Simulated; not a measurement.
# Si4Hf2, a composed functional: a self-consistent calculation at fixed positions

Program: an electronic-structure code (development build), plane waves with its own PAW datasets. The cell matches entry 1538646 of the Crystallography Open Database, at 0.978 times its volume per atom.

## Input

Lengths are in Å, energies in eV and positions fractional. Keys for the starting density, mixing and convergence are left out.

```yaml
crystal:
  lattice:
    - [1.8224997, 7.23143261, 0.0]
    - [1.8224997, -7.23143261, 0.0]
    - [0.0, 0.0, -3.61422734]
  atoms:
    - { symbol: Si, position: [0.441, 0.559, 0.75] }
    - { symbol: Si, position: [0.559, 0.441, 0.25] }
    - { symbol: Hf, position: [0.106, 0.894, 0.75] }
    - { symbol: Hf, position: [0.894, 0.106, 0.25] }
    - { symbol: Si, position: [0.75, 0.25, 0.75] }
    - { symbol: Si, position: [0.25, 0.75, 0.25] }
kpoints:
  mp_grid: { grid: [5, 5, 5], shift: [0.5, 0.5, 0.0] }
magnetization:
  spin_polarized: false
scf:
  occupations: { method: gaussian, width: 0.064 }
  lower_state_search: "off"
hamiltonian:
  pseudopotentials: { kind: paw }
  xc:
    exchange: { pbe: { weight: 1.0, kappa: 0.615, mu: 0.1449 } }
    correlation: pbe
basis:
  ecutwfc: 420
```

## Result

- Free energy: -33717.1747 eV per cell, -5619.5291 eV per atom (its zero depends on the PAW datasets)
- Energy extrapolated to zero smearing: -33717.1734 eV per cell
- Valence electrons: 68
- k-points at the start of the run: 27
- Spin: not polarised

Electrons near each atom are the smooth valence density's integral over a sphere (radii in Å: Si 1.40, Hf 1.40). The spheres may overlap, only waves up to 11 Å⁻¹ are summed, and the values aren't ionic charges.

| Atom | Electrons |
|---|---|
| Si 1 | 3.67 |
| Si 2 | 3.67 |
| Hf 3 | 24.27 |
| Hf 4 | 24.27 |
| Si 5 | 3.55 |
| Si 6 | 3.55 |

Long-wave Fourier components of the smooth valence density, as its integral over the cell times exp(-iG·r), in electrons:

| h k l | d, Å | Re | Im |
|---|---|---|---|
| 1 -1 0 | 7.231 | 9.63 | 0.00 |
| 2 -2 0 | 3.616 | -31.0 | 0.00 |
| 0 1 0 | 3.534 | 27.2 | 0.00 |
| 1 0 0 | 3.534 | 27.2 | 0.00 |
| 1 -1 1 | 3.233 | 33.7 | 0.00 |
| 1 -1 -1 | 3.233 | -33.7 | 0.00 |
| 1 -2 0 | 2.908 | -15.0 | 0.00 |
| 2 -1 0 | 2.908 | -15.0 | 0.00 |
| 2 -2 1 | 2.556 | 12.9 | 0.00 |
| 2 -2 -1 | 2.556 | -12.9 | 0.00 |
| 0 1 1 | 2.527 | -18.2 | 0.00 |
| 0 1 -1 | 2.527 | 18.2 | 0.00 |
| 1 0 1 | 2.527 | 18.2 | 0.00 |
| 1 0 -1 | 2.527 | -18.2 | 0.00 |

This state isn't known to be the ground state.
